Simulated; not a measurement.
# CrNi, PBE: a self-consistent calculation at fixed positions

Program: an electronic-structure code (development build), plane waves with its own PAW datasets. The cell is a known structure type with other elements put in, at an estimated volume. It was generated, and needn't be a real material.

## Input

Lengths are in Å, energies in eV and positions fractional. Keys for the starting density, mixing and convergence are left out.

```yaml
crystal:
  lattice:
    - [2.45974696, 0.0, 0.0]
    - [-1.22987348, 2.13020335, 0.0]
    - [0.0, 0.0, 3.98479007]
  atoms:
    - { symbol: Cr, position: [0.333333333, 0.666666667, 0.25], spin: 2.67, spin_axis: [0.0, 0.0, 1.0] }
    - { symbol: Ni, position: [0.666666667, 0.333333333, 0.75], spin: 1.78, spin_axis: [1.0, 0.0, 0.0] }
kpoints:
  mp_grid: { grid: [8, 8, 5], shift: [0.0, 0.0, 0.5] }
magnetization:
  noncollinear: true
  spin_orbit: false
scf:
  occupations: { method: fermi_dirac, width: 0.055 }
hamiltonian:
  pseudopotentials: { kind: paw }
  xc: pbe
basis:
  ecutwfc: 420
```

## Result

The moments were held by a constraint that the input above leaves out: spin_locking {"lock_directions": true}.

- Free energy: -9217.1661 eV per cell, -4608.5831 eV per atom (its zero depends on the PAW datasets)
- Energy extrapolated to zero smearing: -9217.1522 eV per cell
- Valence electrons: 32
- k-points at the start of the run: 30
- Spin: spinor wavefunctions, with every site's spin moment under 0.01 μB

Electrons near each atom are the smooth valence density's integral over a sphere (radii in Å: Cr 1.40, Ni 1.38). The spheres may overlap, only waves up to 11 Å⁻¹ are summed, and the values aren't ionic charges.

| Atom | Electrons |
|---|---|
| Cr 1 | 14.20 |
| Ni 2 | 18.26 |

Long-wave Fourier components of the smooth valence density, as its integral over the cell times exp(-iG·r), in electrons:

| h k l | d, Å | Re | Im |
|---|---|---|---|
| 0 0 1 | 3.985 | 0.00 | 4.20 |
| 0 1 0 | 2.130 | -8.97 | -3.45 |
| 1 0 0 | 2.130 | -8.97 | 3.45 |
| 1 -1 0 | 2.130 | -8.97 | -3.45 |
| 0 0 2 | 1.992 | -17.0 | 0.00 |
| 0 1 1 | 1.879 | 13.8 | -1.89 |
| 0 1 -1 | 1.879 | -13.8 | 1.89 |
| 1 0 1 | 1.879 | -13.8 | -1.89 |
| 1 0 -1 | 1.879 | 13.8 | 1.89 |
| 1 -1 1 | 1.879 | 13.8 | -1.89 |
| 1 -1 -1 | 1.879 | -13.8 | 1.89 |
| 0 1 2 | 1.455 | 5.87 | 2.81 |
| 0 1 -2 | 1.455 | 5.87 | 2.81 |
| 1 0 2 | 1.455 | 5.87 | -2.81 |
